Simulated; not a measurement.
# Bi2Ho2Te2, r2SCAN: a self-consistent calculation at fixed positions

Program: an electronic-structure code (development build), plane waves with its own PAW datasets. The cell is a known structure type with other elements put in, then strained and with its atoms displaced. It was generated, and needn't be a real material.

## Input

Lengths are in Å, energies in eV and positions fractional. Keys for the starting density, mixing and convergence are left out.

```yaml
crystal:
  lattice:
    - [4.404265, -0.068051, 0.050568]
    - [-0.068051, 4.235651, -0.13454]
    - [0.106995, -0.284666, 8.950705]
  atoms:
    - { symbol: Bi, position: [0.046638, 0.981724, 0.007456] }
    - { symbol: Bi, position: [0.485325, 0.495803, 0.979352] }
    - { symbol: Ho, position: [0.023505, 0.503091, 0.298643] }
    - { symbol: Ho, position: [0.471183, 0.993803, 0.72127] }
    - { symbol: Te, position: [0.996339, 0.535721, 0.626795] }
    - { symbol: Te, position: [0.493023, 0.019079, 0.380933] }
kpoints:
  mp_grid: { grid: [4, 4, 2], shift: [0.0, 0.5, 0.5] }
magnetization:
  spin_polarized: false
scf:
  occupations: { method: fermi_dirac }
  lower_state_search: standard
hamiltonian:
  pseudopotentials: { kind: paw }
  xc: r2scan
basis:
  ecutwfc: 500
```

## Result

- Free energy: -61473.4920 eV per cell, -10245.5820 eV per atom (its zero depends on the PAW datasets)
- Energy extrapolated to zero smearing: -61473.1264 eV per cell
- Valence electrons: 104
- k-points at the start of the run: 16
- Spin: not polarised

Electrons near each atom are the smooth valence density's integral over a sphere (radii in Å: Bi 1.40, Ho 1.40, Te 1.40). The spheres may overlap, only waves up to 11 Å⁻¹ are summed, and the values aren't ionic charges.

| Atom | Electrons |
|---|---|
| Bi 1 | 13.01 |
| Bi 2 | 13.03 |
| Ho 3 | 18.88 |
| Ho 4 | 18.94 |
| Te 5 | 14.28 |
| Te 6 | 14.27 |

Long-wave Fourier components of the smooth valence density, as its integral over the cell times exp(-iG·r), in electrons:

| h k l | d, Å | Re | Im |
|---|---|---|---|
| 0 0 1 | 8.935 | -3.44 | 2.26 |
| 0 0 2 | 4.468 | -7.24 | 5.44 |
| 1 0 0 | 4.402 | -0.35 | -9.84 |
| 0 1 0 | 4.228 | 0.17 | 3.13 |
| 1 0 1 | 3.983 | -1.83 | -18.3 |
| 0 1 -1 | 3.918 | 4.41 | -13.0 |
| 1 0 -1 | 3.915 | -1.90 | 13.3 |
| 0 1 1 | 3.732 | -1.54 | 12.6 |
| 0 1 -2 | 3.172 | -4.10 | -3.65 |
| 1 0 2 | 3.171 | 1.48 | -8.94 |
| 1 0 -2 | 3.102 | -0.42 | 10.5 |
| 1 -1 0 | 3.096 | -30.6 | -6.88 |
| 1 1 0 | 3.004 | -29.5 | 1.43 |
| 1 -1 1 | 2.983 | 38.6 | 0.01 |

This state isn't known to be the ground state.
